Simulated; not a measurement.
# Mg4Se4Sc2Sb2, a composed functional: a self-consistent calculation at fixed positions

Program: an electronic-structure code (development build), plane waves with its own PAW datasets. The cell is a stack of two films. It was generated, and needn't be a real material.

## Input

Lengths are in Å, energies in eV and positions fractional. Keys for the starting density, mixing and convergence are left out.

```yaml
crystal:
  lattice:
    - [3.977167, -0.003279, -0.000785]
    - [1.985744, 3.435178, -0.001182]
    - [-0.003825, -0.004446, 19.391211]
  atoms:
    - { symbol: Mg, position: [0.623311, 0.146383, 0.111297] }
    - { symbol: Mg, position: [0.952279, 0.476545, 0.260928] }
    - { symbol: Mg, position: [0.279898, 0.82172, 0.412113] }
    - { symbol: Mg, position: [0.617902, 0.145065, 0.563306] }
    - { symbol: Se, position: [0.958505, 0.488904, 0.038472] }
    - { symbol: Se, position: [0.293509, 0.804665, 0.184575] }
    - { symbol: Se, position: [0.622138, 0.14416, 0.338303] }
    - { symbol: Se, position: [0.957705, 0.473751, 0.488164] }
    - { symbol: Sc, position: [0.115617, 0.388887, 0.654295] }
    - { symbol: Sc, position: [0.453235, 0.726349, 0.841569] }
    - { symbol: Sb, position: [0.790533, 0.048122, 0.747906] }
    - { symbol: Sb, position: [0.10653, 0.391632, 0.935173] }
kpoints:
  mp_grid: { grid: [5, 5, 1], shift: [0.0, 0.5, 0.0] }
magnetization:
  spin_polarized: false
scf:
  occupations: { method: cold, width: 0.0462 }
  lower_state_search: "off"
hamiltonian:
  pseudopotentials: { kind: paw }
  xc:
    exchange: { pbe: { weight: 1.0, kappa: 1.009, mu: 0.1278 } }
    correlation: lyp
basis:
  ecutwfc: 420
```

## Result

- Free energy: -46359.8708 eV per cell, -3863.3226 eV per atom (its zero depends on the PAW datasets)
- Energy extrapolated to zero smearing: -46359.8697 eV per cell
- Valence electrons: 156
- k-points at the start of the run: 13
- Spin: not polarised

Electrons near each atom are the smooth valence density's integral over a sphere (radii in Å: Mg 1.40, Se 1.40, Sc 1.40, Sb 1.40). The spheres may overlap, only waves up to 11 Å⁻¹ are summed, and the values aren't ionic charges.

| Atom | Electrons |
|---|---|
| Mg 1 | 9.00 |
| Mg 2 | 8.91 |
| Mg 3 | 8.96 |
| Mg 4 | 9.09 |
| Se 5 | 15.61 |
| Se 6 | 15.22 |
| Se 7 | 15.21 |
| Se 8 | 15.18 |
| Sc 9 | 9.56 |
| Sc 10 | 9.56 |
| Sb 11 | 13.34 |
| Sb 12 | 13.63 |

Long-wave Fourier components of the smooth valence density, as its integral over the cell times exp(-iG·r), in electrons:

| h k l | d, Å | Re | Im |
|---|---|---|---|
| 0 0 1 | 19.391 | 0.08 | -11.8 |
| 0 0 2 | 9.696 | 2.28 | 0.95 |
| 0 0 3 | 6.464 | -2.88 | -6.09 |
| 0 0 4 | 4.848 | 5.61 | 0.67 |
| 0 0 5 | 3.878 | -4.79 | 6.22 |
| 1 0 0 | 3.445 | 14.6 | 4.92 |
| 1 1 0 | 3.440 | -18.8 | 5.53 |
| 0 1 0 | 3.437 | -11.7 | -13.9 |
| 1 0 -1 | 3.392 | 9.49 | -13.5 |
| 1 0 1 | 3.392 | 0.65 | -2.10 |
| 1 1 -1 | 3.387 | -0.43 | -3.60 |
| 1 1 1 | 3.387 | -9.20 | -13.8 |
| 0 1 -1 | 3.384 | -15.8 | 6.98 |
| 0 1 1 | 3.384 | -3.57 | 5.91 |

This state isn't known to be the ground state.
